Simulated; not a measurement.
# La2Au2Ge2, r2SCAN: a self-consistent calculation at fixed positions

Program: an electronic-structure code (development build), plane waves with its own PAW datasets. The cell is strained, with displaced atoms. It was generated, and needn't be a real material.

## Input

Lengths are in Å, energies in eV and positions fractional. Keys for the starting density, mixing and convergence are left out.

```yaml
crystal:
  lattice:
    - [4.478946, -0.000394, 4.9e-05]
    - [-2.239814, 3.879063, -0.00022]
    - [9.0e-05, -0.000413, 8.190891]
  atoms:
    - { symbol: La, position: [0.004548, 0.009883, 0.002524] }
    - { symbol: La, position: [0.972443, 0.973226, 0.514767] }
    - { symbol: Au, position: [0.342091, 0.667337, 0.252083] }
    - { symbol: Au, position: [0.664262, 0.338834, 0.756573] }
    - { symbol: Ge, position: [0.339306, 0.654549, 0.777096] }
    - { symbol: Ge, position: [0.653183, 0.305079, 0.284521] }
kpoints:
  mp_grid: { grid: [5, 5, 3], shift: [0.0, 0.0, 0.0] }
magnetization:
  spin_polarized: false
scf:
  occupations: { method: gaussian, width: 0.29 }
  lower_state_search: "off"
hamiltonian:
  pseudopotentials: { kind: paw }
  xc: r2scan
basis:
  ecutwfc: 500
```

## Result

- Free energy: -47467.9064 eV per cell, -7911.3177 eV per atom (its zero depends on the PAW datasets)
- Energy extrapolated to zero smearing: -47467.8771 eV per cell
- Valence electrons: 88
- k-points at the start of the run: 38
- Spin: not polarised

Electrons near each atom are the smooth valence density's integral over a sphere (radii in Å: La 1.40, Au 1.40, Ge 1.40). The spheres may overlap, only waves up to 11 Å⁻¹ are summed, and the values aren't ionic charges.

| Atom | Electrons |
|---|---|
| La 1 | 8.16 |
| La 2 | 8.17 |
| Au 3 | 18.01 |
| Au 4 | 18.04 |
| Ge 5 | 13.15 |
| Ge 6 | 13.10 |

Long-wave Fourier components of the smooth valence density, as the integral over the cell of the density times exp(-iG·r), in electrons:

| h k l | d, Å | Re | Im |
|---|---|---|---|
| 0 0 1 | 8.191 | -0.07 | 0.81 |
| 0 0 2 | 4.095 | -37.8 | 8.82 |
| 1 -1 0 | 3.879 | -12.3 | 1.37 |
| 0 1 0 | 3.879 | -13.2 | -0.38 |
| 1 0 0 | 3.879 | -15.9 | 0.83 |
| 1 -1 1 | 3.506 | 6.05 | 5.25 |
| 0 1 -1 | 3.506 | -4.69 | 4.36 |
| 1 -1 -1 | 3.506 | -5.13 | 0.88 |
| 0 1 1 | 3.506 | 3.96 | -0.52 |
| 1 0 -1 | 3.506 | 5.49 | -5.03 |
| 1 0 1 | 3.505 | -4.98 | -2.66 |
| 1 -1 2 | 2.816 | 26.3 | -5.90 |
| 0 1 -2 | 2.816 | 24.3 | 5.30 |
| 1 -1 -2 | 2.816 | 24.5 | 3.78 |

This state isn't known to be the ground state.
